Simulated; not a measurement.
# Ba2O6NaOs, PBE: a self-consistent calculation at fixed positions

Program: an electronic-structure code (development build), plane waves with its own PAW datasets. The cell is disordered. It was generated, and needn't be a real material.

## Input

Lengths are in Å, energies in eV and positions fractional. Keys for the starting density, mixing and convergence are left out.

```yaml
crystal:
  lattice:
    - [4.887169, 0.625336, 1.20157]
    - [-1.253118, 5.50453, -1.057447]
    - [-0.779761, -0.109595, 5.27792]
  atoms:
    - { symbol: Ba, position: [0.586926, 0.272177, 0.273218] }
    - { symbol: Ba, position: [0.160034, 0.668457, 0.176897] }
    - { symbol: O, position: [0.154134, 0.315721, 0.568076] }
    - { symbol: O, position: [0.350839, 0.919117, 0.588748] }
    - { symbol: O, position: [0.885395, 0.99462, 0.413557] }
    - { symbol: O, position: [0.472422, 0.929854, 0.899419] }
    - { symbol: O, position: [0.761253, 0.873089, 0.088123] }
    - { symbol: O, position: [0.718748, 0.027505, 0.699891] }
    - { symbol: Na, position: [0.09935, 0.120152, 0.914835] }
    - { symbol: Os, position: [0.751853, 0.589179, 0.768477] }
kpoints:
  mp_grid: { grid: [4, 3, 4], shift: [0.0, 0.0, 0.0] }
magnetization:
  spin_polarized: false
scf:
  occupations: { method: fermi_dirac }
  lower_state_search: "off"
hamiltonian:
  pseudopotentials: { kind: paw }
  xc: pbe
basis:
  ecutwfc: 420
```

## Result

- Free energy: -28157.4855 eV per cell, -2815.7485 eV per atom (its zero depends on the PAW datasets)
- Energy extrapolated to zero smearing: -28157.3414 eV per cell
- Valence electrons: 81
- k-points at the start of the run: 26
- Spin: not polarised

Electrons near each atom are the smooth valence density's integral over a sphere (radii in Å: Ba 1.40, O 0.95, Na 1.40, Os 1.40). The spheres may overlap, only waves up to 11 Å⁻¹ are summed, and the values aren't ionic charges.

| Atom | Electrons |
|---|---|
| Ba 1 | 7.48 |
| Ba 2 | 7.48 |
| O 3 | 5.38 |
| O 4 | 5.40 |
| O 5 | 5.44 |
| O 6 | 5.50 |
| O 7 | 5.53 |
| O 8 | 5.42 |
| Na 9 | 8.56 |
| Os 10 | 14.41 |

Long-wave Fourier components of the smooth valence density, as the integral over the cell of the density times exp(-iG·r), in electrons:

| h k l | d, Å | Re | Im |
|---|---|---|---|
| 0 1 0 | 5.617 | 12.3 | 3.98 |
| 0 0 1 | 5.246 | 3.15 | 12.3 |
| 1 0 0 | 5.012 | 2.47 | 10.5 |
| 0 1 -1 | 4.182 | 3.63 | 6.04 |
| 1 -1 0 | 3.991 | 5.22 | 0.69 |
| 1 0 1 | 3.757 | -5.41 | 0.87 |
| 0 1 1 | 3.561 | -0.27 | 6.09 |
| 1 1 0 | 3.531 | -8.26 | -5.09 |
| 1 0 -1 | 3.504 | 5.34 | 3.41 |
| 1 -1 1 | 3.471 | 4.90 | 3.01 |
| 1 1 -1 | 3.002 | -22.1 | 7.88 |
| 1 -1 -1 | 2.946 | 1.18 | -5.86 |
| 1 1 1 | 2.862 | 16.0 | -15.6 |
| 0 2 0 | 2.809 | 9.56 | -3.08 |

This state isn't known to be the ground state.
